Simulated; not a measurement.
# Ni2F4, a composed functional: a self-consistent calculation at fixed positions

Program: an electronic-structure code (development build), plane waves with its own PAW datasets. The cell is strained, with displaced atoms. It was generated, and needn't be a real material.

## Input

Lengths are in Å, energies in eV and positions fractional. Keys for the starting density, mixing and convergence are left out.

```yaml
crystal:
  lattice:
    - [4.578266, 0.025565, -0.048041]
    - [0.025565, 4.452207, -0.042648]
    - [-0.03186, -0.028283, 2.974864]
  atoms:
    - { symbol: Ni, position: [0.073114, 0.958023, 0.060538], spin: 2.0 }
    - { symbol: Ni, position: [0.483222, 0.498219, 0.519467], spin: -2.0 }
    - { symbol: F, position: [0.293064, 0.290087, 0.951158] }
    - { symbol: F, position: [0.181815, 0.814579, 0.497585] }
    - { symbol: F, position: [0.702503, 0.667505, 0.969612] }
    - { symbol: F, position: [0.812978, 0.203777, 0.510223] }
kpoints:
  mp_grid: { grid: [4, 4, 6], shift: [0, 0, 0] }
magnetization:
  spin_polarized: true
scf:
  occupations: { method: fermi_dirac }
hamiltonian:
  pseudopotentials: { kind: paw }
  xc:
    exchange: hjs_pbesol
    correlation: pbesol
    exx: { coeff: 0.201, omega: 0.24 }
basis:
  ecutwfc: 420
```

## Result

- Free energy: -14830.3309 eV per cell, -2471.7218 eV per atom (its zero depends on the PAW datasets)
- Energy extrapolated to zero smearing: -14830.3309 eV per cell
- Valence electrons: 64
- k-points at the start of the run: 52
- Spin: collinear
- Total spin moment of the cell: about 0.0 μB

Electrons near each atom are the smooth valence density's integral over a sphere (radii in Å: Ni 1.38, F 0.96). The spheres may overlap, only waves up to 11 Å⁻¹ are summed, and the values aren't ionic charges. The spin moments are the program's own, from other spheres that don't overlap.

| Atom | Electrons | Spin moment, μB |
|---|---|---|
| Ni 1 | 19.36 | 1.49 |
| Ni 2 | 18.16 | -1.65 |
| F 3 | 6.84 | -0.02 |
| F 4 | 7.10 | 0.05 |
| F 5 | 6.79 | -0.05 |
| F 6 | 6.74 | 0.01 |

Long-wave Fourier components of the smooth valence density, as its integral over the cell times exp(-iG·r), in electrons:

| h k l | d, Å | Re | Im |
|---|---|---|---|
| 1 0 0 | 4.577 | -0.01 | -8.30 |
| 0 1 0 | 4.451 | -0.94 | 2.87 |
| 1 1 0 | 3.209 | 29.7 | -2.88 |
| 1 -1 0 | 3.174 | 26.9 | -9.67 |
| 0 0 1 | 2.974 | -1.17 | -0.38 |
| 1 0 -1 | 2.518 | 17.5 | 2.44 |
| 0 1 -1 | 2.495 | 14.1 | 9.60 |
| 1 0 1 | 2.470 | 13.9 | -9.79 |
| 0 1 1 | 2.451 | 18.3 | -3.69 |
| 2 0 0 | 2.289 | 4.48 | -7.21 |
| 0 2 0 | 2.226 | 8.30 | 5.13 |
| 1 1 -1 | 2.213 | -15.3 | 0.24 |
| 1 -1 -1 | 2.171 | 14.2 | -8.68 |
| 1 -1 1 | 2.169 | 8.39 | -8.25 |

This state isn't known to be the ground state.
